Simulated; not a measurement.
# Zr4Mo8, r2SCAN: a self-consistent calculation at fixed positions

Program: an electronic-structure code (development build), plane waves with its own PAW datasets. The cell is a known structure type with other elements put in, then strained and with its atoms displaced. It was generated, and needn't be a real material.

## Input

Lengths are in Å, energies in eV and positions fractional. Keys for the starting density, mixing and convergence are left out.

```yaml
crystal:
  lattice:
    - [5.448556, -0.001052, -0.006844]
    - [-2.725189, 4.738247, -0.005182]
    - [-0.011179, -0.016228, 8.8849]
  atoms:
    - { symbol: Zr, position: [0.345932, 0.652602, 0.024711] }
    - { symbol: Zr, position: [0.712808, 0.389796, 0.554268] }
    - { symbol: Zr, position: [0.316379, 0.651753, 0.421669] }
    - { symbol: Zr, position: [0.699464, 0.336697, 0.92973] }
    - { symbol: Mo, position: [0.812175, 0.588198, 0.245082] }
    - { symbol: Mo, position: [0.175944, 0.833919, 0.740072] }
    - { symbol: Mo, position: [0.310536, 0.120666, 0.272666] }
    - { symbol: Mo, position: [0.165866, 0.361138, 0.752422] }
    - { symbol: Mo, position: [0.795545, 0.152511, 0.262284] }
    - { symbol: Mo, position: [0.708333, 0.839399, 0.764032] }
    - { symbol: Mo, position: [0.976858, 0.964255, 0.00258] }
    - { symbol: Mo, position: [0.934776, 0.92751, 0.525164] }
kpoints:
  mp_grid: { grid: [4, 4, 2], shift: [0.0, 0.0, 0.0] }
magnetization:
  spin_polarized: false
scf:
  occupations: { method: fermi_dirac, width: 0.0657 }
  lower_state_search: "off"
hamiltonian:
  pseudopotentials: { kind: paw }
  xc: r2scan
basis:
  ecutwfc: 500
```

## Result

- Free energy: -56518.2945 eV per cell, -4709.8579 eV per atom (its zero depends on the PAW datasets)
- Energy extrapolated to zero smearing: -56518.2095 eV per cell
- Valence electrons: 160
- k-points at the start of the run: 20
- Spin: not polarised

Electrons near each atom are the smooth valence density's integral over a sphere (radii in Å: Zr 1.40, Mo 1.40). The spheres may overlap, only waves up to 11 Å⁻¹ are summed, and the values aren't ionic charges.

| Atom | Electrons |
|---|---|
| Zr 1 | 9.97 |
| Zr 2 | 10.11 |
| Zr 3 | 9.94 |
| Zr 4 | 9.94 |
| Mo 5 | 12.88 |
| Mo 6 | 12.89 |
| Mo 7 | 12.69 |
| Mo 8 | 12.78 |
| Mo 9 | 12.87 |
| Mo 10 | 13.10 |
| Mo 11 | 12.72 |
| Mo 12 | 13.00 |

Long-wave Fourier components of the smooth valence density, as the integral over the cell of the density times exp(-iG·r), in electrons:

| h k l | d, Å | Re | Im |
|---|---|---|---|
| 0 0 1 | 8.885 | -1.01 | 3.42 |
| 0 1 0 | 4.738 | 8.03 | 8.09 |
| 1 -1 0 | 4.724 | 8.61 | -3.38 |
| 1 0 0 | 4.723 | 18.2 | 9.36 |
| 0 0 2 | 4.442 | -17.1 | 6.87 |
| 0 1 -1 | 4.187 | 12.1 | -0.73 |
| 1 0 -1 | 4.177 | -8.08 | -6.87 |
| 0 1 1 | 4.174 | -10.5 | -1.12 |
| 1 -1 -1 | 4.172 | 11.0 | -2.01 |
| 1 -1 1 | 4.170 | -9.78 | 10.2 |
| 1 0 1 | 4.163 | 5.42 | 5.03 |
| 0 1 -2 | 3.247 | -5.79 | 7.88 |
| 1 0 -2 | 3.242 | -3.07 | 9.06 |
| 1 -1 -2 | 3.237 | 8.82 | 7.16 |

This state isn't known to be the ground state.
